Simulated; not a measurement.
# Al2HgSe4, PBE: a self-consistent calculation at fixed positions

Program: an electronic-structure code (development build), plane waves with its own PAW datasets. The cell is strained, with displaced atoms. It was generated, and needn't be a real material.

## Input

Lengths are in Å, energies in eV and positions fractional. Keys for the starting density, mixing and convergence are left out.

```yaml
crystal:
  lattice:
    - [-0.048855, 5.878357, -0.026433]
    - [5.817747, -0.048855, 0.041357]
    - [2.845538, 2.939618, -5.315169]
  atoms:
    - { symbol: Al, position: [0.72447, 0.268766, 0.539521] }
    - { symbol: Hg, position: [0.046314, 0.023142, 0.962977] }
    - { symbol: Se, position: [0.408559, 0.412574, 0.740857] }
    - { symbol: Se, position: [0.551328, 0.130241, 0.312728] }
    - { symbol: Se, position: [0.867706, 0.863998, 0.731225] }
    - { symbol: Se, position: [0.113795, 0.630803, 0.293507] }
    - { symbol: Al, position: [0.519278, 0.488274, 0.978736] }
kpoints:
  mp_grid: { grid: [4, 4, 4], shift: [0.5, 0.5, 0.0] }
magnetization:
  spin_polarized: false
scf:
  occupations: { method: fermi_dirac }
  lower_state_search: "off"
hamiltonian:
  pseudopotentials: { kind: paw }
  xc: pbe
basis:
  ecutwfc: 420
```

## Result

- Free energy: -36768.1023 eV per cell, -5252.5860 eV per atom (its zero depends on the PAW datasets)
- Energy extrapolated to zero smearing: -36768.1022 eV per cell
- Valence electrons: 90
- k-points at the start of the run: 32
- Spin: not polarised

Electrons near each atom are the smooth valence density's integral over a sphere (radii in Å: Al 1.40, Hg 1.40, Se 1.40). The spheres may overlap, only waves up to 11 Å⁻¹ are summed, and the values aren't ionic charges.

| Atom | Electrons |
|---|---|
| Al 1 | 2.32 |
| Hg 2 | 18.60 |
| Se 3 | 15.43 |
| Se 4 | 15.02 |
| Se 5 | 15.09 |
| Se 6 | 15.00 |
| Al 7 | 2.35 |

Long-wave Fourier components of the smooth valence density, as its integral over the cell times exp(-iG·r), in electrons:

| h k l | d, Å | Re | Im |
|---|---|---|---|
| 0 0 1 | 5.322 | 4.87 | 5.80 |
| 1 0 1 | 5.165 | 9.41 | -2.82 |
| 0 1 0 | 5.135 | 12.1 | -0.83 |
| 1 0 0 | 5.126 | 9.19 | -4.98 |
| 0 1 1 | 5.074 | 11.4 | 0.54 |
| 1 -1 0 | 4.169 | 16.8 | -10.3 |
| 1 1 1 | 4.101 | 15.9 | -3.42 |
| 1 -1 1 | 3.309 | 13.4 | 47.2 |
| 1 -1 -1 | 3.256 | 24.6 | -45.5 |
| 1 1 0 | 3.254 | 11.8 | 38.0 |
| 1 1 2 | 3.242 | 4.96 | -42.0 |
| 1 0 2 | 3.050 | 17.0 | 0.46 |
| 0 1 -1 | 3.049 | 12.2 | -2.04 |
| 1 0 -1 | 3.026 | 17.8 | -6.21 |

This state isn't known to be the ground state.
